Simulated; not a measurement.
# CHfSe2Bi4O4, PBE: a self-consistent calculation at fixed positions

Program: an electronic-structure code (development build), plane waves with its own PAW datasets. The cell is a stack of two films. It was generated, and needn't be a real material.

## Input

Lengths are in Å, energies in eV and positions fractional. Keys for the starting density, mixing and convergence are left out.

```yaml
crystal:
  lattice:
    - [3.691331, -0.005858, -0.008176]
    - [-0.005858, 3.679913, 0.005756]
    - [-0.038577, 0.027158, 17.404308]
  atoms:
    - { symbol: C, position: [0.858166, 0.654588, 0.061962] }
    - { symbol: Hf, position: [0.464066, 0.117611, 0.061475] }
    - { symbol: Se, position: [0.114105, 0.564041, 0.368056] }
    - { symbol: Se, position: [0.652555, 0.05549, 0.780035] }
    - { symbol: Bi, position: [0.644904, 0.05995, 0.477299] }
    - { symbol: Bi, position: [0.200208, 0.579668, 0.901596] }
    - { symbol: Bi, position: [0.611321, 0.048861, 0.220394] }
    - { symbol: Bi, position: [0.121854, 0.588624, 0.658916] }
    - { symbol: O, position: [0.619099, 0.612709, 0.355584] }
    - { symbol: O, position: [0.090289, 0.085386, 0.786782] }
    - { symbol: O, position: [0.128373, 0.04995, 0.358699] }
    - { symbol: O, position: [0.659151, 0.600587, 0.790328] }
kpoints:
  mp_grid: { grid: [5, 5, 1], shift: [0.0, 0.5, 0.0] }
magnetization:
  spin_polarized: false
scf:
  occupations: { method: fermi_dirac }
  lower_state_search: "off"
hamiltonian:
  pseudopotentials: { kind: paw }
  xc: pbe
basis:
  ecutwfc: 420
```

## Result

- Free energy: -78751.2478 eV per cell, -6562.6040 eV per atom (its zero depends on the PAW datasets)
- Energy extrapolated to zero smearing: -78751.1492 eV per cell
- Valence electrons: 146
- k-points at the start of the run: 13
- Spin: not polarised

Electrons near each atom are the smooth valence density's integral over a sphere (radii in Å: C 1.06, Hf 1.40, Se 1.40, Bi 1.40, O 0.95). The spheres may overlap, only waves up to 11 Å⁻¹ are summed, and the values aren't ionic charges.

| Atom | Electrons |
|---|---|
| C 1 | 3.41 |
| Hf 2 | 23.80 |
| Se 3 | 16.19 |
| Se 4 | 16.92 |
| Bi 5 | 12.59 |
| Bi 6 | 12.61 |
| Bi 7 | 12.72 |
| Bi 8 | 12.60 |
| O 9 | 5.75 |
| O 10 | 5.90 |
| O 11 | 5.77 |
| O 12 | 5.86 |

Long-wave Fourier components of the smooth valence density, as its integral over the cell times exp(-iG·r), in electrons:

| h k l | d, Å | Re | Im |
|---|---|---|---|
| 0 0 1 | 17.404 | 7.33 | -0.73 |
| 0 0 2 | 8.702 | -8.73 | 16.8 |
| 0 0 3 | 5.801 | 7.83 | -38.8 |
| 0 0 4 | 4.351 | -4.80 | -20.6 |
| 1 0 0 | 3.691 | -17.2 | -0.83 |
| 0 1 0 | 3.680 | 15.7 | -4.95 |
| 1 0 -1 | 3.614 | -19.7 | -13.9 |
| 1 0 1 | 3.608 | -19.9 | 5.73 |
| 0 1 1 | 3.603 | 5.82 | -18.2 |
| 0 1 -1 | 3.598 | 16.8 | -3.43 |
| 0 0 5 | 3.481 | 7.89 | -10.4 |
| 1 0 -2 | 3.404 | -12.7 | -25.6 |
| 0 1 2 | 3.393 | -12.1 | -21.5 |
| 1 0 2 | 3.393 | -3.55 | 6.06 |

This state isn't known to be the ground state.
